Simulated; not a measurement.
# Ag2Se4Al2Sn2Cd2S8Li4, r2SCAN: a self-consistent calculation at fixed positions

Program: an electronic-structure code (development build), plane waves with its own PAW datasets. The cell is a stack of two films. It was generated, and needn't be a real material.

## Input

Lengths are in Å, energies in eV and positions fractional. Keys for the starting density, mixing and convergence are left out.

```yaml
crystal:
  lattice:
    - [6.073448, 0.056959, -0.101913]
    - [-0.059155, -6.265675, 0.053308]
    - [-0.226132, -0.113893, 13.690317]
  atoms:
    - { symbol: Ag, position: [0.359554, 0.059082, 0.044866] }
    - { symbol: Ag, position: [0.857171, 0.063824, 0.21016] }
    - { symbol: Se, position: [0.108062, 0.798677, 0.299127] }
    - { symbol: Se, position: [0.594351, 0.795494, 0.129289] }
    - { symbol: Se, position: [0.592716, 0.317439, 0.297533] }
    - { symbol: Se, position: [0.095748, 0.323054, 0.125787] }
    - { symbol: Al, position: [0.854461, 0.546577, 0.048738] }
    - { symbol: Al, position: [0.361958, 0.553514, 0.219817] }
    - { symbol: Sn, position: [0.448634, 0.648749, 0.913307] }
    - { symbol: Sn, position: [0.956107, 0.31494, 0.596538] }
    - { symbol: Cd, position: [0.939663, 0.319843, 0.920752] }
    - { symbol: Cd, position: [0.447859, 0.630469, 0.595766] }
    - { symbol: S, position: [0.831804, 0.666539, 0.918582] }
    - { symbol: S, position: [0.312608, 0.29257, 0.592903] }
    - { symbol: S, position: [0.340627, 0.321144, 0.921185] }
    - { symbol: S, position: [0.844054, 0.644724, 0.596566] }
    - { symbol: S, position: [0.312748, 0.806809, 0.765007] }
    - { symbol: S, position: [0.822514, 0.152194, 0.747032] }
    - { symbol: S, position: [0.317525, 0.80721, 0.421436] }
    - { symbol: S, position: [0.834552, 0.139433, 0.436571] }
    - { symbol: Li, position: [0.946893, 0.813203, 0.750397] }
    - { symbol: Li, position: [0.44544, 0.144205, 0.755446] }
    - { symbol: Li, position: [0.958221, 0.817966, 0.434252] }
    - { symbol: Li, position: [0.4557, 0.139313, 0.428826] }
kpoints:
  mp_grid: { grid: [3, 3, 2], shift: [0.5, 0.5, 0.0] }
magnetization:
  spin_polarized: false
scf:
  occupations: { method: cold, width: 0.0543 }
  lower_state_search: "off"
hamiltonian:
  pseudopotentials: { kind: paw }
  xc: r2scan
basis:
  ecutwfc: 500
```

## Result

- Free energy: -74889.3090 eV per cell, -3120.3879 eV per atom (its zero depends on the PAW datasets)
- Energy extrapolated to zero smearing: -74889.3100 eV per cell
- Valence electrons: 236
- k-points at the start of the run: 10
- Spin: not polarised

Electrons near each atom are the smooth valence density's integral over a sphere (radii in Å: Ag 1.40, Se 1.40, Al 1.40, Sn 1.40, Cd 1.40, S 1.32, Li 1.40). The spheres may overlap, only waves up to 11 Å⁻¹ are summed, and the values aren't ionic charges.

| Atom | Electrons |
|---|---|
| Ag 1 | 18.16 |
| Ag 2 | 18.20 |
| Se 3 | 15.44 |
| Se 4 | 15.27 |
| Se 5 | 15.19 |
| Se 6 | 15.31 |
| Al 7 | 2.89 |
| Al 8 | 2.23 |
| Sn 9 | 12.68 |
| Sn 10 | 12.65 |
| Cd 11 | 18.99 |
| Cd 12 | 18.86 |
| S 13 | 5.84 |
| S 14 | 5.68 |
| S 15 | 5.74 |
| S 16 | 5.59 |
| S 17 | 5.45 |
| S 18 | 5.40 |
| S 19 | 5.60 |
| S 20 | 5.35 |
| Li 21 | 3.07 |
| Li 22 | 2.98 |
| Li 23 | 3.58 |
| Li 24 | 3.19 |

Long-wave Fourier components of the smooth valence density, as its integral over the cell times exp(-iG·r), in electrons:

| h k l | d, Å | Re | Im |
|---|---|---|---|
| 0 0 1 | 13.683 | 24.8 | -22.0 |
| 0 0 2 | 6.842 | 4.16 | -22.3 |
| 0 1 0 | 6.264 | -1.82 | -13.7 |
| 1 0 0 | 6.070 | -0.14 | -1.49 |
| 0 1 1 | 5.731 | 5.57 | -45.6 |
| 0 1 -1 | 5.661 | 14.0 | 16.7 |
| 1 0 -1 | 5.618 | -6.14 | 2.11 |
| 1 0 1 | 5.482 | 8.34 | -8.67 |
| 0 1 2 | 4.658 | -17.6 | -8.39 |
| 1 0 -2 | 4.617 | -9.30 | -25.5 |
| 0 1 -2 | 4.583 | -16.0 | -1.02 |
| 0 0 3 | 4.561 | 6.27 | 42.7 |
| 1 0 2 | 4.468 | -15.0 | -9.91 |
| 1 -1 0 | 4.400 | -9.12 | 36.3 |

This state isn't known to be the ground state.
